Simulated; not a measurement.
# Tm2Pt6, r2SCAN: a self-consistent calculation at fixed positions

Program: an electronic-structure code (development build), plane waves with its own PAW datasets. The cell matches entry 1523571 of the Crystallography Open Database, at 1.007 times its volume per atom.

## Input

Lengths are in Å, energies in eV and positions fractional. Keys for the starting density, mixing and convergence are left out.

```yaml
crystal:
  lattice:
    - [8.09842215, 0.0, 0.0]
    - [0.0, 4.04921107, 0.0]
    - [0.0, 0.0, 4.04921107]
  atoms:
    - { symbol: Tm, position: [0.0, 0.0, 0.0], spin: 2.0 }
    - { symbol: Tm, position: [0.5, 0.0, 0.0], spin: -2.0 }
    - { symbol: Pt, position: [0.0, 0.5, 0.5], spin: 0.0 }
    - { symbol: Pt, position: [0.5, 0.5, 0.5], spin: 0.0 }
    - { symbol: Pt, position: [0.25, 0.0, 0.5], spin: 0.0 }
    - { symbol: Pt, position: [0.75, 0.0, 0.5], spin: 0.0 }
    - { symbol: Pt, position: [0.25, 0.5, 0.0], spin: 0.0 }
    - { symbol: Pt, position: [0.75, 0.5, 0.0], spin: 0.0 }
kpoints:
  mp_grid: { grid: [3, 5, 5], shift: [0.0, 0.0, 0.0] }
magnetization:
  spin_polarized: true
scf:
  occupations: { method: fermi_dirac }
hamiltonian:
  pseudopotentials: { kind: paw }
  xc: r2scan
basis:
  ecutwfc: 500
```

## Result

- Free energy: -101074.7220 eV per cell, -12634.3403 eV per atom (its zero depends on the PAW datasets)
- Energy extrapolated to zero smearing: -101074.6298 eV per cell
- Valence electrons: 154
- k-points at the start of the run: 38 (the crystal's symmetry wasn't imposed)
- Spin: collinear
- Total spin moment of the cell: about 0.0 μB

Electrons near each atom are the smooth valence density's integral over a sphere (radii in Å: Tm 1.40, Pt 1.40). The spheres may overlap, only waves up to 11 Å⁻¹ are summed, and the values aren't ionic charges. The spin moments are the program's own, from other spheres that don't overlap.

| Atom | Electrons | Spin moment, μB |
|---|---|---|
| Tm 1 | 21.05 | 1.87 |
| Tm 2 | 21.05 | -1.87 |
| Pt 3 | 17.05 | 0.02 |
| Pt 4 | 17.05 | -0.02 |
| Pt 5 | 17.05 | 0.00 |
| Pt 6 | 17.05 | 0.00 |
| Pt 7 | 17.05 | 0.00 |
| Pt 8 | 17.05 | 0.00 |

Long-wave Fourier components of the smooth valence density, as its integral over the cell times exp(-iG·r), in electrons:

| h k l | d, Å | Re | Im |
|---|---|---|---|
| 2 0 0 | 4.049 | 9.24 | 0.00 |
| 0 0 1 | 4.049 | 9.23 | 0.00 |
| 0 1 0 | 4.049 | 9.23 | 0.00 |
| 2 0 1 | 2.863 | 9.55 | 0.00 |
| 2 0 -1 | 2.863 | 9.54 | 0.00 |
| 2 1 0 | 2.863 | 9.55 | 0.00 |
| 2 -1 0 | 2.863 | 9.54 | 0.00 |
| 0 1 1 | 2.863 | 9.54 | 0.00 |
| 0 1 -1 | 2.863 | 9.54 | 0.00 |
| 2 1 1 | 2.338 | 75.1 | 0.00 |
| 2 1 -1 | 2.338 | 75.1 | 0.00 |
| 2 -1 1 | 2.338 | 75.1 | 0.00 |
| 2 -1 -1 | 2.338 | 75.1 | 0.00 |
| 4 0 0 | 2.025 | 62.2 | 0.00 |

This state isn't known to be the ground state. An open f shell has many self-consistent states, and a run often ends in a higher one.
